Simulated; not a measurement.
# Ni4N2Li2Ge4Tb2, PBE: a self-consistent calculation at fixed positions

Program: an electronic-structure code (development build), plane waves with its own PAW datasets. The cell is a stack of two films. It was generated, and needn't be a real material.

## Input

Lengths are in Å, energies in eV and positions fractional. Keys for the starting density, mixing and convergence are left out.

```yaml
crystal:
  lattice:
    - [3.84963, 0.052138, -0.044138]
    - [-0.053098, -4.046091, 0.022176]
    - [-0.18166, -0.08962, 15.861103]
  atoms:
    - { symbol: Ni, position: [0.642802, 0.411025, 0.154404] }
    - { symbol: Ni, position: [0.657246, 0.899863, 0.335121] }
    - { symbol: "N", position: [0.157256, 0.433565, 0.154921] }
    - { symbol: "N", position: [0.149203, 0.919327, 0.33828] }
    - { symbol: Li, position: [0.150451, 0.411519, 0.032272] }
    - { symbol: Li, position: [0.146006, 0.941578, 0.211911] }
    - { symbol: Ge, position: [0.245815, 0.549537, 0.458053] }
    - { symbol: Ge, position: [0.7623, 0.063706, 0.924318] }
    - { symbol: Ge, position: [0.770976, 0.592219, 0.693065] }
    - { symbol: Ge, position: [0.26329, 0.067417, 0.687761] }
    - { symbol: Ni, position: [0.267082, 0.565357, 0.612943] }
    - { symbol: Ni, position: [0.747596, 0.060174, 0.770301] }
    - { symbol: Tb, position: [0.248672, 0.544586, 0.855484] }
    - { symbol: Tb, position: [0.744821, 0.059435, 0.523401] }
kpoints:
  mp_grid: { grid: [5, 5, 2], shift: [0.5, 0.0, 0.5] }
magnetization:
  spin_polarized: false
scf:
  occupations: { method: fermi_dirac }
  lower_state_search: "off"
hamiltonian:
  pseudopotentials: { kind: paw }
  xc: pbe
basis:
  ecutwfc: 420
```

## Result

- Free energy: -61594.8662 eV per cell, -4399.6333 eV per atom (its zero depends on the PAW datasets)
- Energy extrapolated to zero smearing: -61593.9661 eV per cell
- Valence electrons: 182
- k-points at the start of the run: 25
- Spin: not polarised

Electrons near each atom are the smooth valence density's integral over a sphere (radii in Å: Ni 1.38, N 1.02, Li 1.40, Ge 1.40, Tb 1.40). The spheres may overlap, only waves up to 11 Å⁻¹ are summed, and the values aren't ionic charges.

| Atom | Electrons |
|---|---|
| Ni 1 | 17.60 |
| Ni 2 | 17.62 |
| N 3 | 4.68 |
| N 4 | 4.59 |
| Li 5 | 2.90 |
| Li 6 | 2.96 |
| Ge 7 | 12.80 |
| Ge 8 | 12.89 |
| Ge 9 | 13.34 |
| Ge 10 | 13.32 |
| Ni 11 | 18.06 |
| Ni 12 | 18.07 |
| Tb 13 | 16.90 |
| Tb 14 | 16.88 |

Long-wave Fourier components of the smooth valence density, as its integral over the cell times exp(-iG·r), in electrons:

| h k l | d, Å | Re | Im |
|---|---|---|---|
| 0 0 1 | 15.857 | -24.6 | 33.2 |
| 0 0 2 | 7.929 | -20.2 | -4.84 |
| 0 0 3 | 5.286 | -10.2 | -0.43 |
| 0 1 0 | 4.045 | -0.32 | 0.53 |
| 0 0 4 | 3.964 | -20.5 | 12.9 |
| 0 1 1 | 3.929 | -6.05 | -14.4 |
| 0 1 -1 | 3.909 | -11.1 | -20.3 |
| 1 0 0 | 3.848 | -11.0 | 14.4 |
| 1 0 -1 | 3.759 | -6.05 | 1.01 |
| 1 0 1 | 3.720 | 10.9 | 18.9 |
| 0 1 2 | 3.619 | -21.5 | 27.5 |
| 0 1 -2 | 3.588 | 4.80 | -34.3 |
| 1 0 -2 | 3.493 | 12.4 | -14.2 |
| 1 0 2 | 3.431 | -2.18 | -8.82 |

This state isn't known to be the ground state.
